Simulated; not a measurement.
# O2Gd2S, HSE06: a self-consistent calculation at fixed positions

Program: an electronic-structure code (development build), plane waves with its own PAW datasets. The cell is strained, with displaced atoms. It was generated, and needn't be a real material.

## Input

Lengths are in Å, energies in eV and positions fractional. Keys for the starting density, mixing and convergence are left out.

```yaml
crystal:
  lattice:
    - [1.820282, 3.158275, -0.010232]
    - [-1.988257, 3.255256, -0.017085]
    - [0.011859, -0.027292, 6.682093]
  atoms:
    - { symbol: O, position: [0.304399, 0.393096, 0.356474], spin: 0.0 }
    - { symbol: O, position: [0.63671, 0.695214, 0.607374], spin: 0.0 }
    - { symbol: Gd, position: [0.691877, 0.64555, 0.258061], spin: 7.0 }
    - { symbol: Gd, position: [0.282766, 0.429805, 0.758288], spin: -7.0 }
    - { symbol: S, position: [0.023888, 0.92294, 0.016916], spin: 0.0 }
kpoints:
  mp_grid: { grid: [3, 3, 2], shift: [0, 0, 0] }
magnetization:
  spin_polarized: true
scf:
  occupations: { method: fermi_dirac }
hamiltonian:
  pseudopotentials: { kind: paw }
  xc: hse06
basis:
  ecutwfc: 420
```

## Result

The hybrid ran on the mesh above. Its free energy and density were then corrected to a 6×5×3 mesh, by adding the change that a PBE run showed between the two meshes.

- Free energy: -20715.5371 eV per cell, -4143.1074 eV per atom (its zero depends on the PAW datasets)
- Valence electrons: 54
- k-points at the start of the run: 10
- Spin: collinear
- Total spin moment of the cell: about 0.0 μB

Electrons near each atom are the smooth valence density's integral over a sphere (radii in Å: O 0.95, Gd 1.40, S 1.32). The spheres may overlap, only waves up to 11 Å⁻¹ are summed, and the values aren't ionic charges. The spin moments are the program's own, from other spheres that don't overlap.

| Atom | Electrons | Spin moment, μB |
|---|---|---|
| O 1 | 5.78 | -0.02 |
| O 2 | 5.71 | 0.03 |
| Gd 3 | 16.02 | 6.75 |
| Gd 4 | 15.80 | -6.85 |
| S 5 | 5.73 | 0.01 |

Long-wave Fourier components of the smooth valence density, as its integral over the cell times exp(-iG·r), in electrons:

| h k l | d, Å | Re | Im |
|---|---|---|---|
| 0 0 1 | 6.682 | -2.98 | -1.54 |
| 0 1 0 | 3.348 | -19.9 | 7.31 |
| 0 0 2 | 3.341 | -19.5 | 1.66 |
| 1 1 0 | 3.204 | -9.40 | 2.69 |
| 1 0 0 | 3.200 | -7.95 | -1.85 |
| 0 1 -1 | 3.002 | -2.18 | 0.49 |
| 0 1 1 | 2.985 | 13.5 | -2.30 |
| 1 1 -1 | 2.898 | 17.8 | -0.22 |
| 1 0 -1 | 2.887 | -7.95 | -2.05 |
| 1 0 1 | 2.884 | 19.6 | -0.76 |
| 1 1 1 | 2.880 | -7.33 | 4.65 |
| 0 1 -2 | 2.373 | 8.63 | 2.26 |
| 0 1 2 | 2.357 | 19.7 | -4.12 |
| 1 1 -2 | 2.322 | 13.9 | -1.67 |

This state isn't known to be the ground state.
